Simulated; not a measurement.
# OSnBa3, r2SCAN: a self-consistent calculation at fixed positions

Program: an electronic-structure code (development build), plane waves with its own PAW datasets. The cell is strained, with displaced atoms. It was generated, and needn't be a real material.

## Input

Lengths are in Å, energies in eV and positions fractional. Keys for the starting density, mixing and convergence are left out.

```yaml
crystal:
  lattice:
    - [5.548191, 0.004379, 0.001363]
    - [0.004379, 5.555749, 0.003174]
    - [0.001363, 0.003174, 5.549961]
  atoms:
    - { symbol: O, position: [0.53534, 0.482964, 0.490621] }
    - { symbol: Sn, position: [0.009672, 0.969552, 0.978767] }
    - { symbol: Ba, position: [0.01701, 0.490709, 0.456782] }
    - { symbol: Ba, position: [0.498563, 0.970374, 0.517286] }
    - { symbol: Ba, position: [0.520363, 0.485827, 0.015879] }
kpoints:
  mp_grid: { grid: [3, 3, 3], shift: [0.0, 0.0, 0.0] }
magnetization:
  spin_polarized: false
scf:
  occupations: { method: fermi_dirac }
  lower_state_search: "off"
hamiltonian:
  pseudopotentials: { kind: paw }
  xc: r2scan
basis:
  ecutwfc: 500
```

## Result

- Free energy: -24505.9128 eV per cell, -4901.1826 eV per atom (its zero depends on the PAW datasets)
- Energy extrapolated to zero smearing: -24505.9019 eV per cell
- Valence electrons: 50
- k-points at the start of the run: 14
- Spin: not polarised

Electrons near each atom are the smooth valence density's integral over a sphere (radii in Å: O 0.95, Sn 1.40, Ba 1.40). The spheres may overlap, only waves up to 11 Å⁻¹ are summed, and the values aren't ionic charges.

| Atom | Electrons |
|---|---|
| O 1 | 5.61 |
| Sn 2 | 12.21 |
| Ba 3 | 7.37 |
| Ba 4 | 7.37 |
| Ba 5 | 7.37 |

Long-wave Fourier components of the smooth valence density, as the integral over the cell of the density times exp(-iG·r), in electrons:

| h k l | d, Å | Re | Im |
|---|---|---|---|
| 0 1 0 | 5.556 | -0.92 | 1.94 |
| 0 0 1 | 5.550 | -0.49 | -0.54 |
| 1 0 0 | 5.548 | -0.51 | 0.63 |
| 1 1 0 | 3.929 | 10.3 | -0.23 |
| 0 1 1 | 3.929 | 9.44 | 5.37 |
| 1 0 1 | 3.925 | 10.4 | -0.31 |
| 0 1 -1 | 3.924 | 10.4 | -2.62 |
| 1 0 -1 | 3.923 | 10.2 | -0.85 |
| 1 -1 0 | 3.923 | 9.71 | -3.59 |
| 1 1 1 | 3.208 | 14.8 | 3.16 |
| 1 1 -1 | 3.205 | 14.9 | 1.00 |
| 1 -1 -1 | 3.204 | 14.5 | -3.73 |
| 1 -1 1 | 3.203 | 14.9 | -1.60 |
| 0 2 0 | 2.778 | 19.8 | 5.67 |

This state isn't known to be the ground state.
